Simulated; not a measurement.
# Ni4F8, r2SCAN: a self-consistent calculation at fixed positions

Program: an electronic-structure code (development build), plane waves with its own PAW datasets. The cell is disordered. It was generated, and needn't be a real material.

## Input

Lengths are in Å, energies in eV and positions fractional. Keys for the starting density, mixing and convergence are left out.

```yaml
crystal:
  lattice:
    - [5.330665, 0.910579, 0.763787]
    - [-0.094843, 6.316889, 0.268922]
    - [1.105557, 0.437873, 4.711363]
  atoms:
    - { symbol: Ni, position: [0.069778, 0.806315, 0.703922], spin: 2.0 }
    - { symbol: Ni, position: [0.766248, 0.164672, 0.071774], spin: 2.0 }
    - { symbol: Ni, position: [0.373845, 0.400844, 0.824076], spin: 2.0 }
    - { symbol: Ni, position: [0.124236, 0.25281, 0.452074], spin: 2.0 }
    - { symbol: F, position: [0.442814, 0.705962, 0.037889] }
    - { symbol: F, position: [0.742053, 0.459015, 0.360676] }
    - { symbol: F, position: [0.777835, 0.529561, 0.8039] }
    - { symbol: F, position: [0.370302, 0.012918, 0.05469] }
    - { symbol: F, position: [0.981503, 0.663367, 0.31206] }
    - { symbol: F, position: [0.69248, 0.787854, 0.185666] }
    - { symbol: F, position: [0.517636, 0.040836, 0.582556] }
    - { symbol: F, position: [0.572599, 0.732164, 0.610469] }
kpoints:
  mp_grid: { grid: [4, 3, 4], shift: [0.5, 0.0, 0.5] }
magnetization:
  spin_polarized: true
scf:
  occupations: { method: gaussian, width: 0.1039 }
hamiltonian:
  pseudopotentials: { kind: paw }
  xc: r2scan
basis:
  ecutwfc: 500
```

## Result

- Free energy: -29834.0898 eV per cell, -2486.1742 eV per atom (its zero depends on the PAW datasets)
- Energy extrapolated to zero smearing: -29834.0742 eV per cell
- Valence electrons: 128
- k-points at the start of the run: 24
- Spin: collinear
- Total spin moment of the cell: about 8.2 μB

Electrons near each atom are the smooth valence density's integral over a sphere (radii in Å: Ni 1.38, F 0.96). The spheres may overlap, only waves up to 11 Å⁻¹ are summed, and the values aren't ionic charges. The spin moments are the program's own, from other spheres that don't overlap.

| Atom | Electrons | Spin moment, μB |
|---|---|---|
| Ni 1 | 16.51 | 1.47 |
| Ni 2 | 16.58 | 1.50 |
| Ni 3 | 16.64 | 1.39 |
| Ni 4 | 16.66 | 1.37 |
| F 5 | 6.52 | 0.61 |
| F 6 | 6.61 | 0.08 |
| F 7 | 6.60 | 0.16 |
| F 8 | 6.57 | 0.15 |
| F 9 | 6.57 | 0.36 |
| F 10 | 6.51 | 0.58 |
| F 11 | 6.60 | 0.12 |
| F 12 | 6.50 | 0.66 |

Long-wave Fourier components of the smooth valence density, as its integral over the cell times exp(-iG·r), in electrons:

| h k l | d, Å | Re | Im |
|---|---|---|---|
| 0 1 0 | 6.226 | -3.89 | -2.51 |
| 1 0 0 | 5.032 | -1.57 | 2.73 |
| 0 0 1 | 4.496 | 1.49 | 10.3 |
| 1 0 1 | 4.183 | -0.20 | 5.31 |
| 1 1 0 | 4.165 | -2.99 | 1.10 |
| 0 1 1 | 3.783 | -6.08 | -9.03 |
| 1 1 1 | 3.782 | 4.34 | 23.9 |
| 1 -1 0 | 3.703 | 5.68 | -1.55 |
| 0 1 -1 | 3.521 | 12.1 | 5.98 |
| 1 -1 1 | 3.228 | 3.66 | 18.5 |
| 0 2 0 | 3.113 | -23.1 | 0.83 |
| 1 0 -1 | 2.877 | -34.9 | 15.7 |
| 1 2 0 | 2.802 | -0.63 | 4.13 |
| 1 2 1 | 2.729 | 12.2 | -19.2 |

This state isn't known to be the ground state.
